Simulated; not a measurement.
# Cs4S6, r2SCAN with spin-orbit coupling: a self-consistent calculation at fixed positions

Program: an electronic-structure code (development build), plane waves with its own PAW datasets. The cell is a known structure type with other elements put in, at an estimated volume. It was generated, and needn't be a real material.

## Input

Lengths are in Å, energies in eV and positions fractional. Keys for the starting density, mixing and convergence are left out.

```yaml
crystal:
  lattice:
    - [3.849341, 5.320283, 0.0]
    - [3.849341, -5.320283, 0.0]
    - [0.0, 0.0, -7.817258]
  atoms:
    - { symbol: Cs, position: [0.0982, 0.9018, 0.0481] }
    - { symbol: Cs, position: [0.9018, 0.0982, 0.5481] }
    - { symbol: S, position: [0.7883, 0.2117, 0.0] }
    - { symbol: S, position: [0.2117, 0.7883, 0.5] }
    - { symbol: S, position: [0.0736, 0.4014, 0.1727] }
    - { symbol: S, position: [0.9264, 0.5986, 0.6727] }
    - { symbol: S, position: [0.5986, 0.9264, 0.1727] }
    - { symbol: S, position: [0.4014, 0.0736, 0.6727] }
    - { symbol: Cs, position: [0.5777, 0.4223, 0.3295] }
    - { symbol: Cs, position: [0.4223, 0.5777, 0.8295] }
kpoints:
  mp_grid: { grid: [3, 3, 3], shift: [0.0, 0.0, 0.0] }
magnetization:
  noncollinear: true
  spin_orbit: true
scf:
  occupations: { method: fermi_dirac }
hamiltonian:
  pseudopotentials: { kind: paw_fr }
  xc: r2scan
basis:
  ecutwfc: 500
```

## Result

- Free energy: -28133.9584 eV per cell, -2813.3958 eV per atom (its zero depends on the PAW datasets)
- Energy extrapolated to zero smearing: -28133.9569 eV per cell
- Valence electrons: 72
- k-points at the start of the run: 8
- Spin: spinor wavefunctions, with every site's spin moment under 0.01 μB

Electrons near each atom are the smooth valence density's integral over a sphere (radii in Å: Cs 1.40, S 1.32). The spheres may overlap, only waves up to 11 Å⁻¹ are summed, and the values aren't ionic charges.

| Atom | Electrons |
|---|---|
| Cs 1 | 6.72 |
| Cs 2 | 6.72 |
| S 3 | 5.11 |
| S 4 | 5.11 |
| S 5 | 5.19 |
| S 6 | 5.19 |
| S 7 | 5.19 |
| S 8 | 5.19 |
| Cs 9 | 6.70 |
| Cs 10 | 6.70 |

Long-wave Fourier components of the smooth valence density, as its integral over the cell times exp(-iG·r), in electrons:

| h k l | d, Å | Re | Im |
|---|---|---|---|
| 0 1 0 | 6.237 | 2.37 | 0.00 |
| 1 0 0 | 6.237 | 2.37 | 0.00 |
| 1 -1 0 | 5.320 | -6.16 | 0.00 |
| 0 1 1 | 4.875 | -3.80 | -0.02 |
| 0 1 -1 | 4.875 | 3.80 | -0.02 |
| 1 0 1 | 4.875 | 3.80 | 0.02 |
| 1 0 -1 | 4.875 | -3.80 | 0.02 |
| 1 -1 1 | 4.398 | 2.48 | 5.37 |
| 1 -1 -1 | 4.398 | -2.48 | 5.37 |
| 0 0 2 | 3.909 | 1.37 | -9.98 |
| 1 1 0 | 3.849 | 10.2 | 0.00 |
| 0 1 2 | 3.312 | 9.22 | -8.91 |
| 0 1 -2 | 3.312 | 9.22 | 8.91 |
| 1 0 2 | 3.312 | 9.22 | -8.91 |

This state isn't known to be the ground state.
